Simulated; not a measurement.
# Mo2C3Ce2, r2SCAN +U: a self-consistent calculation at fixed positions

Program: an electronic-structure code (development build), plane waves with its own PAW datasets. The cell is a known structure type with other elements put in, at an estimated volume. It was generated, and needn't be a real material.

## Input

Lengths are in Å, energies in eV and positions fractional. Keys for the starting density, mixing and convergence are left out.

```yaml
crystal:
  lattice:
    - [0.0, 3.42989332, 0.0]
    - [5.99101391, -1.71494666, 0.0]
    - [2.12076427, 0.0, -5.44507943]
  atoms:
    - { symbol: Mo, position: [0.1516, 0.3032, 0.6722], spin: 2.0 }
    - { symbol: Mo, position: [0.8484, 0.6968, 0.3278], spin: -2.0 }
    - { symbol: C, position: [0.0, 0.0, 0.0] }
    - { symbol: Ce, position: [0.3896, 0.7792, 0.8278], spin: 1.0 }
    - { symbol: Ce, position: [0.6104, 0.2208, 0.1722], spin: -1.0 }
    - { symbol: C, position: [0.7511, 0.5022, 0.7382] }
    - { symbol: C, position: [0.2489, 0.4978, 0.2618] }
kpoints:
  mp_grid: { grid: [6, 3, 4], shift: [0.0, 0.0, 0.0] }
magnetization:
  spin_polarized: true
scf:
  occupations: { method: tetrahedron }
hamiltonian:
  pseudopotentials: { kind: paw }
  xc: r2scan
  hubbard:
    projectors: all-electron-ortho-atomic
    sites: [{ species: Mo, l: d, u: 3.81, j: 0.54 }]
basis:
  ecutwfc: 500
```

## Result

- Free energy: -23863.8626 eV per cell, -3409.1232 eV per atom (its zero depends on the PAW datasets)
- Valence electrons: 64
- k-points at the start of the run: 38
- Spin: collinear
- Total spin moment of the cell: about 0.0 μB

Electrons near each atom are the smooth valence density's integral over a sphere (radii in Å: Mo 1.40, C 1.06, Ce 1.40). The spheres may overlap, only waves up to 11 Å⁻¹ are summed, and the values aren't ionic charges. The spin moments are the program's own, from other spheres that don't overlap.

| Atom | Electrons | Spin moment, μB |
|---|---|---|
| Mo 1 | 12.76 | 1.05 |
| Mo 2 | 12.76 | -1.05 |
| C 3 | 3.87 | 0.00 |
| Ce 4 | 9.43 | -0.06 |
| Ce 5 | 9.43 | 0.06 |
| C 6 | 3.83 | -0.09 |
| C 7 | 3.83 | 0.09 |

Long-wave Fourier components of the smooth valence density, as its integral over the cell times exp(-iG·r), in electrons:

| h k l | d, Å | Re | Im |
|---|---|---|---|
| 0 1 0 | 5.582 | -7.89 | 0.00 |
| 0 0 1 | 5.445 | 0.54 | 0.00 |
| 0 1 1 | 4.883 | 12.7 | 0.00 |
| 0 1 -1 | 3.339 | 1.83 | 0.00 |
| 1 0 0 | 3.279 | 4.44 | 0.00 |
| 1 -1 0 | 3.279 | 4.44 | 0.00 |
| 0 2 1 | 2.958 | -7.11 | 0.00 |
| 1 0 1 | 2.951 | 6.12 | 0.00 |
| 1 -1 -1 | 2.951 | 6.12 | 0.00 |
| 0 1 2 | 2.896 | -9.62 | 0.00 |
| 0 2 0 | 2.791 | -11.8 | 0.00 |
| 0 0 2 | 2.723 | -13.9 | 0.00 |
| 1 0 -1 | 2.685 | -13.9 | 0.00 |
| 1 -1 1 | 2.685 | -13.9 | 0.00 |

This state isn't known to be the ground state. An open f shell has many self-consistent states, and a run often ends in a higher one.
